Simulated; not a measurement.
# GaNb4S8, r2SCAN: a self-consistent calculation at fixed positions

Program: an electronic-structure code (development build), plane waves with its own PAW datasets. The cell matches entry 7202907 of the Crystallography Open Database, at 0.977 times its volume per atom.

## Input

Lengths are in Å, energies in eV and positions fractional. Keys for the starting density, mixing and convergence are left out.

```yaml
crystal:
  lattice:
    - [0.0, 4.95489841, 4.95489841]
    - [4.95489841, 0.0, 4.95489841]
    - [4.95489841, 4.95489841, 0.0]
  atoms:
    - { symbol: Ga, position: [0.0, 0.0, 0.0] }
    - { symbol: Nb, position: [0.60537, 0.60537, 0.60537] }
    - { symbol: Nb, position: [0.18389, 0.60537, 0.60537] }
    - { symbol: Nb, position: [0.60537, 0.60537, 0.18389] }
    - { symbol: Nb, position: [0.60537, 0.18389, 0.60537] }
    - { symbol: S, position: [0.3666, 0.3666, 0.3666] }
    - { symbol: S, position: [0.9002, 0.3666, 0.3666] }
    - { symbol: S, position: [0.3666, 0.3666, 0.9002] }
    - { symbol: S, position: [0.3666, 0.9002, 0.3666] }
    - { symbol: S, position: [0.8675, 0.8675, 0.8675] }
    - { symbol: S, position: [0.3975, 0.8675, 0.8675] }
    - { symbol: S, position: [0.8675, 0.8675, 0.3975] }
    - { symbol: S, position: [0.8675, 0.3975, 0.8675] }
kpoints:
  mp_grid: { grid: [3, 3, 3], shift: [0.0, 0.0, 0.0] }
magnetization:
  spin_polarized: false
scf:
  occupations: { method: fermi_dirac }
  lower_state_search: "off"
hamiltonian:
  pseudopotentials: { kind: paw }
  xc: r2scan
basis:
  ecutwfc: 500
```

## Result

- Free energy: -29306.9011 eV per cell, -2254.3770 eV per atom (its zero depends on the PAW datasets)
- Energy extrapolated to zero smearing: -29306.8175 eV per cell
- Valence electrons: 113
- k-points at the start of the run: 4
- Spin: not polarised

Electrons near each atom are the smooth valence density's integral over a sphere (radii in Å: Ga 1.40, Nb 1.40, S 1.32). The spheres may overlap, only waves up to 11 Å⁻¹ are summed, and the values aren't ionic charges.

| Atom | Electrons |
|---|---|
| Ga 1 | 12.36 |
| Nb 2 | 11.50 |
| Nb 3 | 11.50 |
| Nb 4 | 11.50 |
| Nb 5 | 11.50 |
| S 6 | 5.57 |
| S 7 | 5.57 |
| S 8 | 5.57 |
| S 9 | 5.57 |
| S 10 | 5.50 |
| S 11 | 5.50 |
| S 12 | 5.50 |
| S 13 | 5.50 |

Long-wave Fourier components of the smooth valence density, as its integral over the cell times exp(-iG·r), in electrons:

| h k l | d, Å | Re | Im |
|---|---|---|---|
| 0 0 1 | 5.721 | -9.29 | 9.60 |
| 0 1 0 | 5.721 | -9.29 | 9.60 |
| 1 0 0 | 5.721 | -9.29 | 9.60 |
| 1 1 1 | 5.721 | -9.29 | -9.60 |
| 0 1 1 | 4.955 | 17.3 | 0.00 |
| 1 0 1 | 4.955 | 17.3 | 0.00 |
| 1 1 0 | 4.955 | 17.3 | 0.00 |
| 0 1 -1 | 3.504 | 11.8 | 0.00 |
| 1 0 -1 | 3.504 | 11.8 | 0.00 |
| 1 1 2 | 3.504 | 11.8 | 0.00 |
| 1 2 1 | 3.504 | 11.8 | 0.00 |
| 1 -1 0 | 3.504 | 11.8 | 0.00 |
| 2 1 1 | 3.504 | 11.8 | 0.00 |
| 0 1 2 | 2.988 | 15.6 | 9.34 |

This state isn't known to be the ground state.
